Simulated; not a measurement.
# Pd4Ba2P8, PBE: a self-consistent calculation at fixed positions

Program: an electronic-structure code (development build), plane waves with its own PAW datasets. The cell is a known structure type with other elements put in, at an estimated volume. It was generated, and needn't be a real material.

## Input

Lengths are in Å, energies in eV and positions fractional. Keys for the starting density, mixing and convergence are left out.

```yaml
crystal:
  lattice:
    - [-3.173248, 4.317441, 0.0]
    - [3.173248, 0.0, 10.636086]
    - [3.173248, 4.317441, 0.0]
  atoms:
    - { symbol: Pd, position: [0.28814, 0.57628, 0.96186] }
    - { symbol: Pd, position: [0.96186, 0.92372, 0.28814] }
    - { symbol: Pd, position: [0.71186, 0.42372, 0.03814] }
    - { symbol: Pd, position: [0.03814, 0.07628, 0.71186] }
    - { symbol: Ba, position: [0.125, 0.25, 0.125] }
    - { symbol: Ba, position: [0.875, 0.75, 0.875] }
    - { symbol: P, position: [0.11932, 0.59446, 0.39906] }
    - { symbol: P, position: [0.47514, 0.59446, 0.50648] }
    - { symbol: P, position: [0.50648, 0.90554, 0.47514] }
    - { symbol: P, position: [0.39906, 0.90554, 0.11932] }
    - { symbol: P, position: [0.88068, 0.40554, 0.60094] }
    - { symbol: P, position: [0.52486, 0.40554, 0.49352] }
    - { symbol: P, position: [0.49352, 0.09446, 0.52486] }
    - { symbol: P, position: [0.60094, 0.09446, 0.88068] }
kpoints:
  mp_grid: { grid: [4, 2, 4], shift: [0.5, 0.5, 0.5] }
magnetization:
  spin_polarized: false
scf:
  occupations: { method: fermi_dirac, width: 0.0402 }
  lower_state_search: "off"
hamiltonian:
  pseudopotentials: { kind: paw }
  xc: pbe
basis:
  ecutwfc: 420
```

## Result

- Free energy: -45841.1413 eV per cell, -3274.3672 eV per atom (its zero depends on the PAW datasets)
- Energy extrapolated to zero smearing: -45841.1198 eV per cell
- Valence electrons: 132
- k-points at the start of the run: 10
- Spin: not polarised

Electrons near each atom are the smooth valence density's integral over a sphere (radii in Å: Pd 1.40, Ba 1.40, P 1.39). The spheres may overlap, only waves up to 11 Å⁻¹ are summed, and the values aren't ionic charges.

| Atom | Electrons |
|---|---|
| Pd 1 | 17.42 |
| Pd 2 | 17.42 |
| Pd 3 | 17.42 |
| Pd 4 | 17.42 |
| Ba 5 | 7.37 |
| Ba 6 | 7.37 |
| P 7 | 4.90 |
| P 8 | 4.90 |
| P 9 | 4.90 |
| P 10 | 4.90 |
| P 11 | 4.90 |
| P 12 | 4.90 |
| P 13 | 4.90 |
| P 14 | 4.90 |

Long-wave Fourier components of the smooth valence density, as its integral over the cell times exp(-iG·r), in electrons:

| h k l | d, Å | Re | Im |
|---|---|---|---|
| 0 2 0 | 5.318 | 32.9 | 0.00 |
| 0 0 1 | 4.972 | 17.3 | 0.00 |
| 0 1 1 | 4.972 | -17.3 | 0.00 |
| 1 0 0 | 4.972 | 17.3 | 0.00 |
| 1 -1 0 | 4.972 | 17.3 | 0.00 |
| 0 1 -1 | 4.148 | -29.5 | 0.00 |
| 0 2 1 | 4.148 | 29.5 | 0.00 |
| 1 1 0 | 4.148 | 29.5 | 0.00 |
| 1 -2 0 | 4.148 | 29.5 | 0.00 |
| 1 1 1 | 4.000 | 14.1 | 0.00 |
| 1 -1 1 | 4.000 | -14.1 | 0.00 |
| 0 2 -1 | 3.271 | -23.9 | 0.00 |
| 0 3 1 | 3.271 | 23.9 | 0.00 |
| 1 2 0 | 3.271 | -23.9 | 0.00 |

This state isn't known to be the ground state.
